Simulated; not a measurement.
# Mg2S6P2, r2SCAN: a self-consistent calculation at fixed positions

Program: an electronic-structure code (development build), plane waves with its own PAW datasets. The cell is a known structure type with other elements put in, then strained and with its atoms displaced. It was generated, and needn't be a real material.

## Input

Lengths are in Å, energies in eV and positions fractional. Keys for the starting density, mixing and convergence are left out.

```yaml
crystal:
  lattice:
    - [6.129959, 0.008632, -0.003136]
    - [-3.057504, 5.325496, 0.018515]
    - [-0.00828, -3.532636, 6.433575]
  atoms:
    - { symbol: Mg, position: [0.166086, 0.301111, 0.494345] }
    - { symbol: Mg, position: [0.80428, 0.646776, 0.49079] }
    - { symbol: S, position: [0.42662, 0.152184, 0.265776] }
    - { symbol: S, position: [0.09928, 0.483223, 0.234391] }
    - { symbol: S, position: [0.736642, 0.82932, 0.260925] }
    - { symbol: S, position: [0.57986, 0.855559, 0.760972] }
    - { symbol: S, position: [0.943681, 0.503885, 0.773663] }
    - { symbol: S, position: [0.249819, 0.18569, 0.744463] }
    - { symbol: P, position: [0.459109, 0.913634, 0.344096] }
    - { symbol: P, position: [0.524737, 0.099322, 0.652402] }
kpoints:
  mp_grid: { grid: [4, 4, 3], shift: [0.0, 0.0, 0.0] }
magnetization:
  spin_polarized: false
scf:
  occupations: { method: fermi_dirac }
  lower_state_search: "off"
hamiltonian:
  pseudopotentials: { kind: paw }
  xc: r2scan
basis:
  ecutwfc: 500
```

## Result

- Free energy: -10813.0449 eV per cell, -1081.3045 eV per atom (its zero depends on the PAW datasets)
- Energy extrapolated to zero smearing: -10813.0449 eV per cell
- Valence electrons: 66
- k-points at the start of the run: 26
- Spin: not polarised

Electrons near each atom are the smooth valence density's integral over a sphere (radii in Å: Mg 1.40, S 1.32, P 1.39). The spheres may overlap, only waves up to 11 Å⁻¹ are summed, and the values aren't ionic charges.

| Atom | Electrons |
|---|---|
| Mg 1 | 9.06 |
| Mg 2 | 8.88 |
| S 3 | 5.73 |
| S 4 | 5.28 |
| S 5 | 5.51 |
| S 6 | 5.37 |
| S 7 | 5.21 |
| S 8 | 5.48 |
| P 9 | 5.81 |
| P 10 | 5.32 |

Long-wave Fourier components of the smooth valence density, as the integral over the cell of the density times exp(-iG·r), in electrons:

| h k l | d, Å | Re | Im |
|---|---|---|---|
| 0 0 1 | 6.445 | -21.6 | -0.80 |
| 1 0 0 | 5.133 | 0.17 | -0.59 |
| 0 1 -1 | 5.130 | -0.23 | 1.87 |
| 1 -1 0 | 5.123 | 2.96 | 0.84 |
| 0 1 0 | 4.680 | -2.19 | -2.11 |
| 1 0 -1 | 4.657 | -2.12 | -0.89 |
| 1 -1 1 | 4.644 | -6.26 | 0.94 |
| 1 0 1 | 3.582 | -3.00 | 0.21 |
| 1 -1 -1 | 3.581 | -8.88 | 1.90 |
| 0 1 -2 | 3.569 | -5.48 | -0.62 |
| 0 0 2 | 3.222 | -3.86 | 2.77 |
| 0 1 1 | 3.139 | 5.82 | 1.64 |
| 1 0 -2 | 3.125 | 8.39 | 1.17 |
| 1 -1 2 | 3.119 | 9.94 | -1.46 |

This state isn't known to be the ground state.
